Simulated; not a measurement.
# CoPtO3, r2SCAN +U: a self-consistent calculation at fixed positions

Program: an electronic-structure code (development build), plane waves with its own PAW datasets. The cell is a known structure type with other elements put in, then strained and with its atoms displaced. It was generated, and needn't be a real material.

## Input

Lengths are in Å, energies in eV and positions fractional. Keys for the starting density, mixing and convergence are left out.

```yaml
crystal:
  lattice:
    - [3.594877, 0.026983, -0.032658]
    - [0.026983, 3.453562, 0.085173]
    - [-0.032658, 0.085173, 3.440637]
  atoms:
    - { symbol: Co, position: [0.506997, 0.478084, 0.49102] }
    - { symbol: Pt, position: [0.979658, 0.011577, 0.023376] }
    - { symbol: O, position: [0.444039, 0.493421, 0.027569] }
    - { symbol: O, position: [0.019136, 0.530558, 0.526739] }
    - { symbol: O, position: [0.487528, 0.998967, 0.497625] }
kpoints:
  mp_grid: { grid: [5, 5, 5], shift: [0.5, 0.5, 0.5] }
magnetization:
  spin_polarized: true
scf:
  occupations: { method: fermi_dirac, width: 0.0179 }
hamiltonian:
  pseudopotentials: { kind: paw }
  xc: r2scan
  hubbard:
    projectors: all-electron-ortho-atomic
    sites: [{ species: Co, l: d, u_eff: 1.74 }]
basis:
  ecutwfc: 500
```

## Result

- Free energy: -19363.4661 eV per cell, -3872.6932 eV per atom (its zero depends on the PAW datasets)
- Energy extrapolated to zero smearing: -19363.4647 eV per cell
- Valence electrons: 53
- k-points at the start of the run: 63
- Spin: collinear
- Total spin moment of the cell: about 2.1 μB

Electrons near each atom are the smooth valence density's integral over a sphere (radii in Å: Co 1.39, Pt 1.40, O 0.95). The spheres may overlap, only waves up to 11 Å⁻¹ are summed, and the values aren't ionic charges. The spin moments are the program's own, from other spheres that don't overlap.

| Atom | Electrons | Spin moment, μB |
|---|---|---|
| Co 1 | 20.14 | 0.17 |
| Pt 2 | 16.63 | 0.92 |
| O 3 | 5.89 | 0.31 |
| O 4 | 5.75 | 0.16 |
| O 5 | 5.85 | 0.30 |

Eigenvalues of the Hubbard occupation matrices (spin up; spin down):

- Co 1 3d: 0.37 0.39 0.97 0.98 0.98; 0.38 0.41 0.88 0.93 0.94

Long-wave Fourier components of the smooth valence density, as its integral over the cell times exp(-iG·r), in electrons:

| h k l | d, Å | Re | Im |
|---|---|---|---|
| 1 0 0 | 3.594 | -5.71 | -0.46 |
| 0 1 0 | 3.450 | -5.70 | -1.95 |
| 0 0 1 | 3.437 | -6.01 | -2.60 |
| 1 1 0 | 2.509 | 16.2 | 3.90 |
| 1 0 -1 | 2.508 | 16.5 | -0.59 |
| 0 1 1 | 2.498 | 15.6 | -0.68 |
| 1 -1 0 | 2.469 | 15.6 | 0.34 |
| 1 0 1 | 2.461 | 16.3 | 0.73 |
| 0 1 -1 | 2.377 | 15.6 | 0.66 |
| 1 -1 -1 | 2.053 | 5.76 | 7.03 |
| 1 1 1 | 2.049 | 5.97 | -2.56 |
| 1 1 -1 | 2.005 | 5.42 | 2.37 |
| 1 -1 1 | 1.961 | 5.73 | 1.88 |
| 2 0 0 | 1.797 | 20.8 | 2.06 |

This state isn't known to be the ground state.
